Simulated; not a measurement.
# Te4I4Bi4, r2SCAN: a self-consistent calculation at fixed positions

Program: an electronic-structure code (development build), plane waves with its own PAW datasets. The cell is strained, with displaced atoms. It was generated, and needn't be a real material.

## Input

Lengths are in Å, energies in eV and positions fractional. Keys for the starting density, mixing and convergence are left out.

```yaml
crystal:
  lattice:
    - [6.375954, 3.682488, -0.019488]
    - [-4.247354, 7.359292, -0.016224]
    - [4.24087, -0.018476, 6.704876]
  atoms:
    - { symbol: Te, position: [0.161615, 0.132943, 0.411732] }
    - { symbol: Te, position: [0.056812, 0.601153, 0.416959] }
    - { symbol: Te, position: [0.598649, 0.329795, 0.460438] }
    - { symbol: Te, position: [0.640045, 0.908342, 0.467791] }
    - { symbol: I, position: [0.302778, 0.134869, 0.720082] }
    - { symbol: I, position: [0.268609, 0.657365, 0.743993] }
    - { symbol: I, position: [0.825, 0.36906, 0.692123] }
    - { symbol: I, position: [0.885015, 0.95675, 0.713078] }
    - { symbol: Bi, position: [0.992243, 0.063391, 0.014882] }
    - { symbol: Bi, position: [0.98737, 0.543794, 0.098104] }
    - { symbol: Bi, position: [0.479185, 0.27869, 0.006352] }
    - { symbol: Bi, position: [0.430004, 0.759355, 0.066473] }
kpoints:
  mp_grid: { grid: [3, 3, 3], shift: [0.5, 0.5, 0.5] }
magnetization:
  spin_polarized: false
scf:
  occupations: { method: fermi_dirac }
  lower_state_search: "off"
hamiltonian:
  pseudopotentials: { kind: paw }
  xc: r2scan
basis:
  ecutwfc: 500
```

## Result

- Free energy: -107727.9053 eV per cell, -8977.3254 eV per atom (its zero depends on the PAW datasets)
- Energy extrapolated to zero smearing: -107727.7618 eV per cell
- Valence electrons: 192
- k-points at the start of the run: 14
- Spin: not polarised

Electrons near each atom are the smooth valence density's integral over a sphere (radii in Å: Te 1.40, I 1.40, Bi 1.40). The spheres may overlap, only waves up to 11 Å⁻¹ are summed, and the values aren't ionic charges.

| Atom | Electrons |
|---|---|
| Te 1 | 14.05 |
| Te 2 | 14.06 |
| Te 3 | 14.01 |
| Te 4 | 14.06 |
| I 5 | 15.22 |
| I 6 | 15.04 |
| I 7 | 15.13 |
| I 8 | 15.13 |
| Bi 9 | 12.83 |
| Bi 10 | 12.73 |
| Bi 11 | 12.67 |
| Bi 12 | 12.60 |

Long-wave Fourier components of the smooth valence density, as the integral over the cell of the density times exp(-iG·r), in electrons:

| h k l | d, Å | Re | Im |
|---|---|---|---|
| 0 1 0 | 8.092 | 7.27 | -14.2 |
| 0 0 1 | 6.710 | -16.1 | 23.1 |
| 1 0 0 | 6.470 | 12.7 | -8.98 |
| 1 0 1 | 6.441 | -1.43 | -11.5 |
| 0 1 -1 | 6.173 | -12.3 | -3.99 |
| 1 1 0 | 5.456 | 5.17 | 6.74 |
| 1 -1 1 | 5.446 | 2.74 | 10.4 |
| 1 -1 0 | 4.728 | -9.41 | -6.30 |
| 1 1 1 | 4.712 | 11.9 | 14.2 |
| 0 1 1 | 4.531 | 3.16 | 16.9 |
| 0 2 -1 | 4.055 | -2.19 | -11.8 |
| 0 2 0 | 4.046 | 0.25 | -14.9 |
| 1 1 -1 | 3.876 | 14.3 | -22.8 |
| 1 -1 2 | 3.860 | 10.9 | 8.27 |

This state isn't known to be the ground state.
